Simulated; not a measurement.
# F8Cs4Ag2, PBE: a self-consistent calculation at fixed positions

Program: an electronic-structure code (development build), plane waves with its own PAW datasets. The cell is strained, with displaced atoms. It was generated, and needn't be a real material.

## Input

Lengths are in Å, energies in eV and positions fractional. Keys for the starting density, mixing and convergence are left out.

```yaml
crystal:
  lattice:
    - [-2.230056, 2.378324, 6.933052]
    - [4.530072, -0.024591, 0.03052]
    - [-0.049182, 9.219954, 0.078811]
  atoms:
    - { symbol: F, position: [0.301926, 0.134572, 0.922163] }
    - { symbol: F, position: [0.301073, 0.155056, 0.419109] }
    - { symbol: F, position: [0.695461, 0.852826, 0.582282] }
    - { symbol: F, position: [0.69981, 0.851511, 0.078138] }
    - { symbol: Cs, position: [0.719638, 0.366714, 0.325655] }
    - { symbol: Cs, position: [0.718262, 0.362023, 0.819638] }
    - { symbol: Cs, position: [0.284168, 0.639635, 0.182989] }
    - { symbol: Cs, position: [0.286438, 0.643288, 0.675814] }
    - { symbol: F, position: [0.994095, 0.00213, 0.25391] }
    - { symbol: F, position: [0.998096, 0.994776, 0.752944] }
    - { symbol: F, position: [0.999497, 0.505553, 0.0022] }
    - { symbol: F, position: [0.001809, 0.490977, 0.502184] }
    - { symbol: Ag, position: [0.998757, 0.985681, 0.992283] }
    - { symbol: Ag, position: [0.007392, 0.997536, 0.50226] }
kpoints:
  mp_grid: { grid: [3, 4, 2], shift: [0.0, 0.5, 0.0] }
magnetization:
  spin_polarized: false
scf:
  occupations: { method: fermi_dirac }
  lower_state_search: "off"
hamiltonian:
  pseudopotentials: { kind: paw }
  xc: pbe
basis:
  ecutwfc: 420
```

## Result

- Free energy: -44337.8456 eV per cell, -3166.9890 eV per atom (its zero depends on the PAW datasets)
- Energy extrapolated to zero smearing: -44337.7470 eV per cell
- Valence electrons: 130
- k-points at the start of the run: 12
- Spin: not polarised

Electrons near each atom are the smooth valence density's integral over a sphere (radii in Å: F 0.96, Cs 1.40, Ag 1.40). The spheres may overlap, only waves up to 11 Å⁻¹ are summed, and the values aren't ionic charges.

| Atom | Electrons |
|---|---|
| F 1 | 6.66 |
| F 2 | 6.68 |
| F 3 | 6.65 |
| F 4 | 6.66 |
| Cs 5 | 6.71 |
| Cs 6 | 6.71 |
| Cs 7 | 6.71 |
| Cs 8 | 6.71 |
| F 9 | 6.65 |
| F 10 | 6.67 |
| F 11 | 6.66 |
| F 12 | 6.66 |
| Ag 13 | 17.99 |
| Ag 14 | 17.97 |

Long-wave Fourier components of the smooth valence density, as its integral over the cell times exp(-iG·r), in electrons:

| h k l | d, Å | Re | Im |
|---|---|---|---|
| 0 0 1 | 8.702 | -0.48 | 1.12 |
| 1 0 0 | 6.927 | 47.2 | -0.31 |
| 1 0 1 | 6.582 | -0.16 | 1.92 |
| 1 0 -1 | 4.713 | 0.38 | 0.27 |
| 1 0 2 | 4.397 | 33.1 | 0.59 |
| 0 0 2 | 4.351 | 31.3 | 1.33 |
| 0 1 0 | 4.323 | 32.6 | 2.00 |
| 1 -1 0 | 4.288 | 31.9 | -1.93 |
| 1 -1 1 | 4.037 | 0.29 | -1.03 |
| 0 1 1 | 4.017 | 0.10 | 3.46 |
| 0 1 -1 | 3.741 | 1.29 | 0.61 |
| 1 -1 -1 | 3.681 | -0.82 | -1.82 |
| 2 0 1 | 3.661 | 0.62 | 2.93 |
| 2 0 0 | 3.464 | 17.9 | -0.33 |

This state isn't known to be the ground state.
